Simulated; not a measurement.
# Yb2Fe4, r2SCAN: a self-consistent calculation at fixed positions

Program: an electronic-structure code (development build), plane waves with its own PAW datasets. The cell is a slab in vacuum. It was generated, and needn't be a real material.

## Input

Lengths are in Å, energies in eV and positions fractional. Keys for the starting density, mixing and convergence are left out.

```yaml
crystal:
  lattice:
    - [4.989483, 0.0, 0.0]
    - [2.514836, -4.424908, 0.0]
    - [0.0, 0.0, 19.7408084]
  atoms:
    - { symbol: Yb, position: [0.222295, 0.156203, 0.51081421], spin: 1.0 }
    - { symbol: Yb, position: [0.552332, 0.50727, 0.56941986], spin: 1.0 }
    - { symbol: Fe, position: [0.68439, 0.674796, 0.43331233], spin: 4.0 }
    - { symbol: Fe, position: [0.702163, 0.18245, 0.43058014], spin: 4.0 }
    - { symbol: Fe, position: [0.837808, 0.871913, 0.53959316], spin: 4.0 }
    - { symbol: Fe, position: [0.179917, 0.675078, 0.43755907], spin: 4.0 }
kpoints:
  mp_grid: { grid: [4, 4, 1], shift: [0.5, 0.0, 0.0] }
magnetization:
  spin_polarized: true
scf:
  occupations: { method: fermi_dirac }
hamiltonian:
  pseudopotentials: { kind: paw }
  xc: r2scan
efield:
  axis: 3
  dipole_correction: true
  amplitude: 0.246
basis:
  ecutwfc: 500
```

## Result

- Free energy: -45549.8688 eV per cell, -7591.6448 eV per atom (its zero depends on the PAW datasets)
- Energy extrapolated to zero smearing: -45549.7281 eV per cell
- Valence electrons: 112
- k-points at the start of the run: 8
- Spin: collinear
- Total spin moment of the cell: about 10.6 μB

Electrons near each atom are the smooth valence density's integral over a sphere (radii in Å: Yb 1.40, Fe 1.40). The spheres may overlap, only waves up to 11 Å⁻¹ are summed, and the values aren't ionic charges. The spin moments are the program's own, from other spheres that don't overlap.

| Atom | Electrons | Spin moment, μB |
|---|---|---|
| Yb 1 | 22.23 | 0.11 |
| Yb 2 | 22.13 | 0.03 |
| Fe 3 | 15.50 | 2.89 |
| Fe 4 | 15.45 | 2.94 |
| Fe 5 | 15.53 | 2.75 |
| Fe 6 | 15.53 | 2.87 |

Long-wave Fourier components of the smooth valence density, as its integral over the cell times exp(-iG·r), in electrons:

| h k l | d, Å | Re | Im |
|---|---|---|---|
| 0 0 1 | 19.741 | -104 | -3.75 |
| 0 0 2 | 9.870 | 82.3 | 6.21 |
| 0 0 3 | 6.580 | -52.1 | -6.49 |
| 0 0 4 | 4.935 | 20.2 | 4.29 |
| 0 1 0 | 4.425 | -5.88 | 6.07 |
| 1 1 0 | 4.355 | 10.4 | 1.54 |
| 1 0 0 | 4.338 | -11.6 | 11.4 |
| 0 1 1 | 4.318 | 6.50 | -7.50 |
| 0 1 -1 | 4.318 | 1.32 | -2.31 |
| 1 1 1 | 4.253 | -3.76 | 0.77 |
| 1 1 -1 | 4.253 | -12.2 | -2.95 |
| 1 0 1 | 4.237 | 11.2 | -13.2 |
| 1 0 -1 | 4.237 | 8.10 | -5.14 |
| 0 1 2 | 4.038 | -3.25 | 5.77 |

This state isn't known to be the ground state.
